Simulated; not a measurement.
# Li2Ca2N2, a composed functional: a self-consistent calculation at fixed positions

Program: an electronic-structure code (development build), plane waves with its own PAW datasets. The cell is a known structure type with other elements put in, at an estimated volume, with no exact symmetry. It was generated, and needn't be a real material.

## Input

Lengths are in Å, energies in eV and positions fractional. Keys for the starting density, mixing and convergence are left out.

```yaml
crystal:
  lattice:
    - [3.51020577, 0.01831641, 0.00026721]
    - [0.01831641, 3.53751753, -0.03299675]
    - [0.00056568, -0.06985644, 7.51373843]
  atoms:
    - { symbol: Li, position: [0.008942, 0.492939, 0.085606] }
    - { symbol: Li, position: [0.520022, 0.973705, 0.930019] }
    - { symbol: Ca, position: [0.991509, 0.475817, 0.644439] }
    - { symbol: Ca, position: [0.510353, 0.993355, 0.361428] }
    - { symbol: "N", position: [0.005069, 0.52287, 0.342516] }
    - { symbol: "N", position: [0.489124, 0.00569, 0.672994] }
kpoints:
  mp_grid: { grid: [5, 5, 3], shift: [0.0, 0.0, 0.0] }
magnetization:
  spin_polarized: false
scf:
  occupations: { method: cold, width: 0.044 }
  lower_state_search: "off"
hamiltonian:
  pseudopotentials: { kind: paw }
  xc: { exchange: b88, correlation: pbe }
basis:
  ecutwfc: 420
```

## Result

- Free energy: -4824.9503 eV per cell, -804.1584 eV per atom (its zero depends on the PAW datasets)
- Energy extrapolated to zero smearing: -4824.9503 eV per cell
- Valence electrons: 36
- k-points at the start of the run: 38
- Spin: not polarised

Electrons near each atom are the smooth valence density's integral over a sphere (radii in Å: Li 1.40, Ca 1.40, N 1.02). The spheres may overlap, only waves up to 11 Å⁻¹ are summed, and the values aren't ionic charges.

| Atom | Electrons |
|---|---|
| Li 1 | 2.94 |
| Li 2 | 2.92 |
| Ca 3 | 8.71 |
| Ca 4 | 8.70 |
| N 5 | 4.70 |
| N 6 | 4.68 |

Long-wave Fourier components of the smooth valence density, as the integral over the cell of the density times exp(-iG·r), in electrons:

| h k l | d, Å | Re | Im |
|---|---|---|---|
| 0 0 1 | 7.513 | -11.5 | 0.23 |
| 0 0 2 | 3.756 | -4.73 | 0.30 |
| 0 1 0 | 3.537 | 0.07 | -0.04 |
| 1 0 0 | 3.510 | 0.04 | 0.48 |
| 0 1 -1 | 3.223 | -1.15 | 1.38 |
| 1 0 1 | 3.180 | -0.22 | 0.87 |
| 1 0 -1 | 3.180 | -0.25 | -1.15 |
| 0 1 1 | 3.177 | 1.45 | -0.62 |
| 0 1 -2 | 2.599 | 1.79 | -7.22 |
| 1 0 2 | 2.565 | -0.52 | -7.23 |
| 1 0 -2 | 2.564 | 0.25 | 7.46 |
| 0 1 2 | 2.551 | -1.56 | 7.46 |
| 1 1 0 | 2.505 | -18.5 | -0.48 |
| 0 0 3 | 2.504 | 14.5 | -1.34 |

This state isn't known to be the ground state.
